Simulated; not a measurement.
# Br2O2H2, revPBE0: a self-consistent calculation at fixed positions

Program: an electronic-structure code (development build), plane waves with its own PAW datasets. The cell is a known structure type with other elements put in, at an estimated volume. It was generated, and needn't be a real material.

## Input

Lengths are in Å, energies in eV and positions fractional. Keys for the starting density, mixing and convergence are left out.

```yaml
crystal:
  lattice:
    - [3.271749, 0.0, 0.0]
    - [0.0, 3.643847, 0.0]
    - [0.0, 0.0, 8.01696]
  atoms:
    - { symbol: Br, position: [0.25, 0.25, 0.16758] }
    - { symbol: Br, position: [0.75, 0.75, 0.83242] }
    - { symbol: O, position: [0.75, 0.75, 0.4679] }
    - { symbol: O, position: [0.25, 0.25, 0.5321] }
    - { symbol: H, position: [0.75, 0.25, 0.39341] }
    - { symbol: H, position: [0.25, 0.75, 0.60659] }
kpoints:
  mp_grid: { grid: [4, 3, 2], shift: [0, 0, 0] }
magnetization:
  spin_polarized: false
scf:
  occupations: { method: fermi_dirac }
hamiltonian:
  pseudopotentials: { kind: paw }
  xc: revpbe0
basis:
  ecutwfc: 420
```

## Result

The hybrid ran on the mesh above. Its free energy and density were then corrected to a 6×5×3 mesh, by adding the change that a revPBE run showed between the two meshes.

- Free energy: -6729.2282 eV per cell, -1121.5380 eV per atom (its zero depends on the PAW datasets)
- Valence electrons: 28
- k-points at the start of the run: 12
- Spin: not polarised

Electrons near each atom are the smooth valence density's integral over a sphere (radii in Å: Br 1.40, O 0.95, H 0.66). The spheres may overlap, only waves up to 11 Å⁻¹ are summed, and the values aren't ionic charges.

| Atom | Electrons |
|---|---|
| Br 1 | 5.75 |
| Br 2 | 5.75 |
| O 3 | 5.19 |
| O 4 | 5.19 |
| H 5 | 0.31 |
| H 6 | 0.31 |

Long-wave Fourier components of the smooth valence density, as its integral over the cell times exp(-iG·r), in electrons:

| h k l | d, Å | Re | Im |
|---|---|---|---|
| 0 0 1 | 8.017 | -6.55 | 0.00 |
| 0 0 2 | 4.008 | 5.19 | 0.00 |
| 0 1 1 | 3.317 | -4.36 | 0.00 |
| 0 1 -1 | 3.317 | 4.36 | 0.00 |
| 1 0 1 | 3.029 | -2.69 | 0.00 |
| 1 0 -1 | 3.029 | 2.69 | 0.00 |
| 0 1 2 | 2.696 | -6.08 | 0.00 |
| 0 1 -2 | 2.696 | 6.08 | 0.00 |
| 0 0 3 | 2.672 | -10.2 | 0.00 |
| 1 0 2 | 2.535 | -6.83 | 0.00 |
| 1 0 -2 | 2.535 | 6.83 | 0.00 |
| 1 1 0 | 2.434 | -10.1 | 0.00 |
| 1 -1 0 | 2.434 | 10.1 | 0.00 |
| 1 1 1 | 2.329 | 4.93 | 0.00 |

This state isn't known to be the ground state.
